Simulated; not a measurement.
# Zn2Tl2Ba2, PBE: a self-consistent calculation at fixed positions

Program: an electronic-structure code (development build), plane waves with its own PAW datasets. The cell is a known structure type with other elements put in, at an estimated volume. It was generated, and needn't be a real material.

## Input

Lengths are in Å, energies in eV and positions fractional. Keys for the starting density, mixing and convergence are left out.

```yaml
crystal:
  lattice:
    - [4.819809, 0.0, 0.0]
    - [-2.409905, 4.174079, 0.0]
    - [0.0, 0.0, 9.760088]
  atoms:
    - { symbol: Zn, position: [0.3333, 0.6667, 0.75] }
    - { symbol: Zn, position: [0.6666, 0.3333, 0.25] }
    - { symbol: Tl, position: [0.3333, 0.6667, 0.25] }
    - { symbol: Tl, position: [0.6666, 0.3333, 0.75] }
    - { symbol: Ba, position: [0.0, 0.0, 0.0] }
    - { symbol: Ba, position: [0.0, 0.0, 0.5] }
kpoints:
  mp_grid: { grid: [4, 4, 2], shift: [0.0, 0.0, 0.5] }
magnetization:
  spin_polarized: false
scf:
  occupations: { method: fermi_dirac }
  lower_state_search: "off"
hamiltonian:
  pseudopotentials: { kind: paw }
  xc: pbe
basis:
  ecutwfc: 420
```

## Result

- Free energy: -41426.9373 eV per cell, -6904.4895 eV per atom (its zero depends on the PAW datasets)
- Energy extrapolated to zero smearing: -41426.8204 eV per cell
- Valence electrons: 70
- k-points at the start of the run: 7
- Spin: not polarised

Electrons near each atom are the smooth valence density's integral over a sphere (radii in Å: Zn 1.40, Tl 1.40, Ba 1.40). The spheres may overlap, only waves up to 11 Å⁻¹ are summed, and the values aren't ionic charges.

| Atom | Electrons |
|---|---|
| Zn 1 | 11.11 |
| Zn 2 | 11.11 |
| Tl 3 | 11.37 |
| Tl 4 | 11.37 |
| Ba 5 | 7.38 |
| Ba 6 | 7.38 |

Long-wave Fourier components of the smooth valence density, as its integral over the cell times exp(-iG·r), in electrons:

| h k l | d, Å | Re | Im |
|---|---|---|---|
| 0 0 2 | 4.880 | -28.1 | 0.00 |
| 0 1 0 | 4.174 | -8.18 | 0.00 |
| 1 0 0 | 4.174 | -8.20 | -0.01 |
| 1 -1 0 | 4.174 | -8.20 | -0.01 |
| 0 1 1 | 3.838 | -1.40 | 0.00 |
| 0 1 -1 | 3.838 | 1.40 | 0.00 |
| 1 0 1 | 3.838 | 1.40 | 0.00 |
| 1 0 -1 | 3.838 | -1.40 | 0.00 |
| 1 -1 1 | 3.838 | -1.40 | 0.00 |
| 1 -1 -1 | 3.838 | 1.40 | 0.00 |
| 0 1 2 | 3.172 | 23.5 | 0.00 |
| 0 1 -2 | 3.172 | 23.5 | 0.00 |
| 1 0 2 | 3.172 | 23.5 | 0.01 |
| 1 0 -2 | 3.172 | 23.5 | 0.01 |

This state isn't known to be the ground state.
